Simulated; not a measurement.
# Ni4Sn4PbSr3O, a composed functional: a self-consistent calculation at fixed positions

Program: an electronic-structure code (development build), plane waves with its own PAW datasets. The cell is a stack of two films. It was generated, and needn't be a real material.

## Input

Lengths are in Å, energies in eV and positions fractional. Keys for the starting density, mixing and convergence are left out.

```yaml
crystal:
  lattice:
    - [4.760432, -0.001839, 0.007127]
    - [-0.002076, 5.39066, -0.005176]
    - [0.0201, -0.01293, 13.430803]
  atoms:
    - { symbol: Ni, position: [0.816278, 0.959884, 0.145706] }
    - { symbol: Ni, position: [0.299704, 0.985768, 0.377537] }
    - { symbol: Ni, position: [0.770815, 0.515957, 0.147443] }
    - { symbol: Ni, position: [0.308754, 0.455932, 0.407378] }
    - { symbol: Sn, position: [0.273714, 0.281084, 0.238336] }
    - { symbol: Sn, position: [0.75932, 0.20671, 0.445082] }
    - { symbol: Sn, position: [0.254317, 0.723864, 0.060838] }
    - { symbol: Sn, position: [0.792572, 0.738309, 0.309026] }
    - { symbol: Pb, position: [0.785014, 0.568102, 0.662617] }
    - { symbol: Sr, position: [0.788024, 0.001202, 0.875947] }
    - { symbol: Sr, position: [0.319106, 0.611393, 0.870989] }
    - { symbol: Sr, position: [0.253446, 0.003895, 0.660299] }
    - { symbol: O, position: [0.247087, 0.077568, 0.877052] }
kpoints:
  mp_grid: { grid: [4, 4, 2], shift: [0.0, 0.0, 0.0] }
magnetization:
  spin_polarized: false
scf:
  occupations: { method: fermi_dirac, width: 0.029 }
  lower_state_search: "off"
hamiltonian:
  pseudopotentials: { kind: paw }
  xc:
    exchange: { pbe: { weight: 1.0, kappa: 0.629, mu: 0.2525 } }
    correlation: { pbe: { weight: 1.0, beta: 0.0818 } }
basis:
  ecutwfc: 420
```

## Result

- Free energy: -70720.7866 eV per cell, -5440.0605 eV per atom (its zero depends on the PAW datasets)
- Energy extrapolated to zero smearing: -70720.7716 eV per cell
- Valence electrons: 178
- k-points at the start of the run: 20
- Spin: not polarised

Electrons near each atom are the smooth valence density's integral over a sphere (radii in Å: Ni 1.38, Sn 1.40, Pb 1.40, Sr 1.40, O 0.95). The spheres may overlap, only waves up to 11 Å⁻¹ are summed, and the values aren't ionic charges.

| Atom | Electrons |
|---|---|
| Ni 1 | 17.39 |
| Ni 2 | 17.49 |
| Ni 3 | 17.43 |
| Ni 4 | 17.43 |
| Sn 5 | 12.20 |
| Sn 6 | 12.18 |
| Sn 7 | 12.24 |
| Sn 8 | 12.24 |
| Pb 9 | 12.03 |
| Sr 10 | 8.19 |
| Sr 11 | 8.21 |
| Sr 12 | 8.00 |
| O 13 | 5.59 |

Long-wave Fourier components of the smooth valence density, as its integral over the cell times exp(-iG·r), in electrons:

| h k l | d, Å | Re | Im |
|---|---|---|---|
| 0 0 1 | 13.431 | -4.76 | -48.8 |
| 0 0 2 | 6.715 | -13.9 | 9.56 |
| 0 1 0 | 5.391 | 2.07 | 9.86 |
| 0 1 -1 | 5.006 | 5.40 | 18.2 |
| 0 1 1 | 4.999 | 0.98 | 22.9 |
| 1 0 0 | 4.760 | 0.52 | -1.49 |
| 1 0 1 | 4.491 | 14.2 | 11.2 |
| 1 0 -1 | 4.483 | 4.89 | 11.9 |
| 0 0 3 | 4.477 | -6.16 | -27.9 |
| 0 1 -2 | 4.208 | -14.3 | -16.4 |
| 0 1 2 | 4.200 | 15.0 | 10.4 |
| 1 0 2 | 3.889 | 36.5 | -29.8 |
| 1 0 -2 | 3.878 | -47.3 | 5.50 |
| 1 -1 0 | 3.570 | 16.1 | -10.6 |

This state isn't known to be the ground state.
